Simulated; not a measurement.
# Ca12O11, r2SCAN: a self-consistent calculation at fixed positions

Program: an electronic-structure code (development build), plane waves with its own PAW datasets. The cell is a crystal's, with a point defect. It was generated, and needn't be a real material.

## Input

Lengths are in Å, energies in eV and positions fractional. Keys for the starting density, mixing and convergence are left out.

```yaml
crystal:
  lattice:
    - [0.0, 4.80149012, 4.80149012]
    - [4.80149012, 0.0, 4.80149012]
    - [7.20223519, 7.20223519, 0.0]
  atoms:
    - { symbol: Ca, position: [0.0, 0.0, 0.0] }
    - { symbol: Ca, position: [0.0, 0.0, 0.333333333] }
    - { symbol: Ca, position: [0.0, 0.0, 0.666666667], spin: 0.1667 }
    - { symbol: Ca, position: [0.0, 0.5, 0.0], spin: 0.1667 }
    - { symbol: Ca, position: [0.0, 0.5, 0.333333333] }
    - { symbol: Ca, position: [0.0, 0.5, 0.666666667], spin: 0.1667 }
    - { symbol: Ca, position: [0.5, 0.0, 0.0], spin: 0.1667 }
    - { symbol: Ca, position: [0.5, 0.0, 0.333333333] }
    - { symbol: Ca, position: [0.5, 0.0, 0.666666667], spin: 0.1667 }
    - { symbol: Ca, position: [0.5, 0.5, 0.0], spin: 0.1667 }
    - { symbol: Ca, position: [0.5, 0.5, 0.333333333] }
    - { symbol: Ca, position: [0.5, 0.5, 0.666666667] }
    - { symbol: O, position: [0.25, 0.25, 0.166666667] }
    - { symbol: O, position: [0.25, 0.25, 0.5] }
    - { symbol: O, position: [0.25, 0.25, 0.833333333] }
    - { symbol: O, position: [0.25, 0.75, 0.166666667] }
    - { symbol: O, position: [0.25, 0.75, 0.5] }
    - { symbol: O, position: [0.25, 0.75, 0.833333333] }
    - { symbol: O, position: [0.75, 0.25, 0.166666667] }
    - { symbol: O, position: [0.75, 0.25, 0.5] }
    - { symbol: O, position: [0.75, 0.25, 0.833333333] }
    - { symbol: O, position: [0.75, 0.75, 0.166666667] }
    - { symbol: O, position: [0.75, 0.75, 0.5] }
kpoints:
  mp_grid: { grid: [3, 3, 2], shift: [0.0, 0.0, 0.0] }
magnetization:
  spin_polarized: true
scf:
  occupations: { method: gaussian, width: 0.0648 }
hamiltonian:
  pseudopotentials: { kind: paw }
  xc: r2scan
basis:
  ecutwfc: 500
total_charge: 1
```

## Result

- Free energy: -28165.9591 eV per cell, -1224.6069 eV per atom (its zero depends on the PAW datasets)
- Energy extrapolated to zero smearing: -28165.9591 eV per cell
- Valence electrons: 185
- k-points at the start of the run: 8
- Spin: collinear
- Total spin moment of the cell: about 1.0 μB

Electrons near each atom are the smooth valence density's integral over a sphere (radii in Å: Ca 1.40, O 0.95). The spheres may overlap, only waves up to 11 Å⁻¹ are summed, and the values aren't ionic charges. The spin moments are the program's own, from other spheres that don't overlap.

| Atom | Electrons | Spin moment, μB |
|---|---|---|
| Ca 1 | 8.62 | 0.00 |
| Ca 2 | 8.62 | 0.00 |
| Ca 3 | 8.59 | 0.02 |
| Ca 4 | 8.59 | 0.02 |
| Ca 5 | 8.61 | 0.00 |
| Ca 6 | 8.59 | 0.02 |
| Ca 7 | 8.59 | 0.02 |
| Ca 8 | 8.61 | 0.00 |
| Ca 9 | 8.59 | 0.02 |
| Ca 10 | 8.59 | 0.02 |
| Ca 11 | 8.62 | 0.00 |
| Ca 12 | 8.62 | 0.00 |
| O 13 | 5.69 | 0.01 |
| O 14 | 5.69 | 0.01 |
| O 15 | 5.69 | 0.01 |
| O 16 | 5.69 | 0.01 |
| O 17 | 5.69 | 0.01 |
| O 18 | 5.69 | 0.01 |
| O 19 | 5.69 | 0.01 |
| O 20 | 5.69 | 0.01 |
| O 21 | 5.69 | 0.01 |
| O 22 | 5.69 | 0.01 |
| O 23 | 5.69 | 0.01 |

Long-wave Fourier components of the smooth valence density, as its integral over the cell times exp(-iG·r), in electrons:

| h k l | d, Å | Re | Im |
|---|---|---|---|
| 0 0 1 | 8.316 | -3.02 | -5.22 |
| 1 1 1 | 5.881 | 2.91 | 5.04 |
| 0 1 1 | 5.544 | 5.02 | -2.90 |
| 1 0 1 | 5.544 | 5.02 | -2.90 |
| 0 1 0 | 5.544 | 0.00 | -5.76 |
| 1 0 0 | 5.544 | 0.00 | -5.76 |
| 1 1 2 | 4.801 | -2.80 | 4.85 |
| 1 1 0 | 4.801 | 5.68 | 0.00 |
| 0 0 2 | 4.158 | 2.71 | -4.70 |
| 0 1 2 | 4.034 | 4.68 | 2.70 |
| 1 0 2 | 4.034 | 4.68 | 2.70 |
| 0 1 -1 | 4.034 | -4.61 | -2.66 |
| 1 0 -1 | 4.034 | -4.61 | -2.66 |
| 1 1 3 | 3.395 | -4.91 | 0.00 |

This state isn't known to be the ground state.
